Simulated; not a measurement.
# Au2O8Cs4Na2, PBE: a self-consistent calculation at fixed positions

Program: an electronic-structure code (development build), plane waves with its own PAW datasets. The cell is a crystal's, with a point defect. It was generated, and needn't be a real material.

## Input

Lengths are in Å, energies in eV and positions fractional. Keys for the starting density, mixing and convergence are left out.

```yaml
crystal:
  lattice:
    - [8.573432, -0.116541, 0.130914]
    - [-0.086681, 6.342988, -0.008589]
    - [-0.195521, -0.004485, 6.403551]
  atoms:
    - { symbol: Au, position: [0.239514, 0.238453, 0.294432] }
    - { symbol: O, position: [0.752857, 0.746718, 0.710522] }
    - { symbol: O, position: [0.434781, 0.253002, 0.292526] }
    - { symbol: O, position: [0.552911, 0.737323, 0.702026] }
    - { symbol: Cs, position: [0.486913, 0.259555, 0.791166] }
    - { symbol: Cs, position: [0.502278, 0.754546, 0.185957] }
    - { symbol: O, position: [0.166746, 0.247418, 0.548638] }
    - { symbol: O, position: [0.830139, 0.762502, 0.452806] }
    - { symbol: Na, position: [0.032982, 0.245153, 0.87271] }
    - { symbol: Na, position: [0.987514, 0.756577, 0.14019] }
    - { symbol: Au, position: [0.832837, 0.536811, 0.839678] }
    - { symbol: O, position: [0.167056, 0.031439, 0.151376] }
    - { symbol: O, position: [0.171611, 0.462837, 0.145839] }
    - { symbol: O, position: [0.832141, 0.963516, 0.857894] }
    - { symbol: Cs, position: [0.805138, 0.246584, 0.3387] }
    - { symbol: Cs, position: [0.177223, 0.737288, 0.657134] }
kpoints:
  mp_grid: { grid: [2, 3, 3], shift: [0.0, 0.0, 0.5] }
magnetization:
  spin_polarized: false
scf:
  occupations: { method: fermi_dirac }
  lower_state_search: "off"
hamiltonian:
  pseudopotentials: { kind: paw }
  xc: pbe
basis:
  ecutwfc: 420
```

## Result

- Free energy: -56474.8590 eV per cell, -3529.6787 eV per atom (its zero depends on the PAW datasets)
- Energy extrapolated to zero smearing: -56474.7293 eV per cell
- Valence electrons: 140
- k-points at the start of the run: 10
- Spin: not polarised

Electrons near each atom are the smooth valence density's integral over a sphere (radii in Å: Au 1.40, O 0.95, Cs 1.40, Na 1.40). The spheres may overlap, only waves up to 11 Å⁻¹ are summed, and the values aren't ionic charges.

| Atom | Electrons |
|---|---|
| Au 1 | 20.07 |
| O 2 | 5.59 |
| O 3 | 5.84 |
| O 4 | 5.41 |
| Cs 5 | 6.69 |
| Cs 6 | 6.69 |
| O 7 | 5.74 |
| O 8 | 5.40 |
| Na 9 | 8.44 |
| Na 10 | 8.38 |
| Au 11 | 18.45 |
| O 12 | 5.82 |
| O 13 | 5.66 |
| O 14 | 5.39 |
| Cs 15 | 6.69 |
| Cs 16 | 6.69 |

Long-wave Fourier components of the smooth valence density, as its integral over the cell times exp(-iG·r), in electrons:

| h k l | d, Å | Re | Im |
|---|---|---|---|
| 1 0 0 | 8.571 | 21.1 | -3.02 |
| 0 0 1 | 6.406 | 7.33 | -1.24 |
| 0 1 0 | 6.341 | -9.79 | -8.27 |
| 1 0 -1 | 5.169 | 43.5 | 3.50 |
| 1 -1 0 | 5.166 | 29.1 | -9.87 |
| 1 0 1 | 5.094 | -22.2 | 9.94 |
| 1 1 0 | 5.032 | -36.0 | -8.28 |
| 0 1 -1 | 4.511 | 14.4 | 14.9 |
| 0 1 1 | 4.502 | -24.2 | -6.95 |
| 2 0 0 | 4.285 | -15.2 | 5.22 |
| 1 -1 -1 | 4.036 | -7.28 | 6.46 |
| 1 -1 1 | 4.006 | -7.50 | -13.4 |
| 1 1 -1 | 3.978 | -8.97 | -6.34 |
| 1 1 1 | 3.937 | 15.3 | -1.36 |

This state isn't known to be the ground state.
